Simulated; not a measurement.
# YTe4Ag2Cs2, RPBE +U: a self-consistent calculation at fixed positions

Program: an electronic-structure code (development build), plane waves with its own PAW datasets. The cell is a known structure type with other elements put in, then strained and with its atoms displaced. It was generated, and needn't be a real material.

## Input

Lengths are in Å, energies in eV and positions fractional. Keys for the starting density, mixing and convergence are left out.

```yaml
crystal:
  lattice:
    - [6.428661, -0.021077, 0.003964]
    - [3.238886, -7.549159, 0.028857]
    - [-0.00397, 0.023103, -6.508462]
  atoms:
    - { symbol: "Y", position: [0.978483, 0.987715, 0.969069] }
    - { symbol: Te, position: [0.152114, 0.231608, 0.241708] }
    - { symbol: Te, position: [0.882972, 0.771198, 0.229924] }
    - { symbol: Te, position: [0.356158, 0.800383, 0.784852] }
    - { symbol: Te, position: [0.633559, 0.229193, 0.733226] }
    - { symbol: Ag, position: [0.008905, 0.996546, 0.502681] }
    - { symbol: Ag, position: [0.494469, 0.006026, 0.014778] }
    - { symbol: Cs, position: [0.525724, 0.471258, 0.262064] }
    - { symbol: Cs, position: [0.000454, 0.501025, 0.723086] }
kpoints:
  mp_grid: { grid: [3, 3, 3], shift: [0.0, 0.0, 0.5] }
magnetization:
  spin_polarized: false
scf:
  occupations: { method: gaussian, width: 0.0513 }
  lower_state_search: "off"
hamiltonian:
  pseudopotentials: { kind: paw }
  xc: rpbe
  hubbard:
    projectors: all-electron-ortho-atomic
    sites: [{ species: Ag, l: d, u_eff: 3.03 }]
basis:
  ecutwfc: 420
```

## Result

- Free energy: -58373.7840 eV per cell, -6485.9760 eV per atom (its zero depends on the PAW datasets)
- Energy extrapolated to zero smearing: -58373.7772 eV per cell
- Valence electrons: 131
- k-points at the start of the run: 14
- Spin: not polarised

Electrons near each atom are the smooth valence density's integral over a sphere (radii in Å: Y 1.40, Te 1.40, Ag 1.40, Cs 1.40). The spheres may overlap, only waves up to 11 Å⁻¹ are summed, and the values aren't ionic charges.

| Atom | Electrons |
|---|---|
| Y 1 | 9.16 |
| Te 2 | 14.14 |
| Te 3 | 14.21 |
| Te 4 | 14.30 |
| Te 5 | 14.21 |
| Ag 6 | 18.04 |
| Ag 7 | 18.15 |
| Cs 8 | 6.72 |
| Cs 9 | 6.71 |

Eigenvalues of the Hubbard occupation matrices (for one spin):

- Ag 6 4d: 0.98 0.98 0.99 0.99 1.00
- Ag 7 4d: 0.98 0.98 0.99 0.99 0.99

Long-wave Fourier components of the smooth valence density, as its integral over the cell times exp(-iG·r), in electrons:

| h k l | d, Å | Re | Im |
|---|---|---|---|
| 0 1 0 | 7.538 | 40.4 | -1.48 |
| 0 0 1 | 6.508 | 11.2 | 0.09 |
| 1 1 0 | 5.927 | 7.06 | 2.64 |
| 1 0 0 | 5.900 | 9.09 | -1.92 |
| 0 1 -1 | 4.944 | 10.7 | 1.98 |
| 0 1 1 | 4.909 | 9.44 | 7.38 |
| 1 1 -1 | 4.391 | -26.3 | -23.7 |
| 1 0 1 | 4.375 | -24.2 | -19.6 |
| 1 1 1 | 4.374 | -21.6 | 23.2 |
| 1 0 -1 | 4.367 | -22.4 | 17.0 |
| 1 2 0 | 3.972 | 8.57 | 0.65 |
| 1 -1 0 | 3.947 | 5.04 | -7.90 |
| 0 2 0 | 3.769 | 2.19 | 6.18 |
| 1 2 -1 | 3.400 | -26.7 | -42.1 |

This state isn't known to be the ground state.
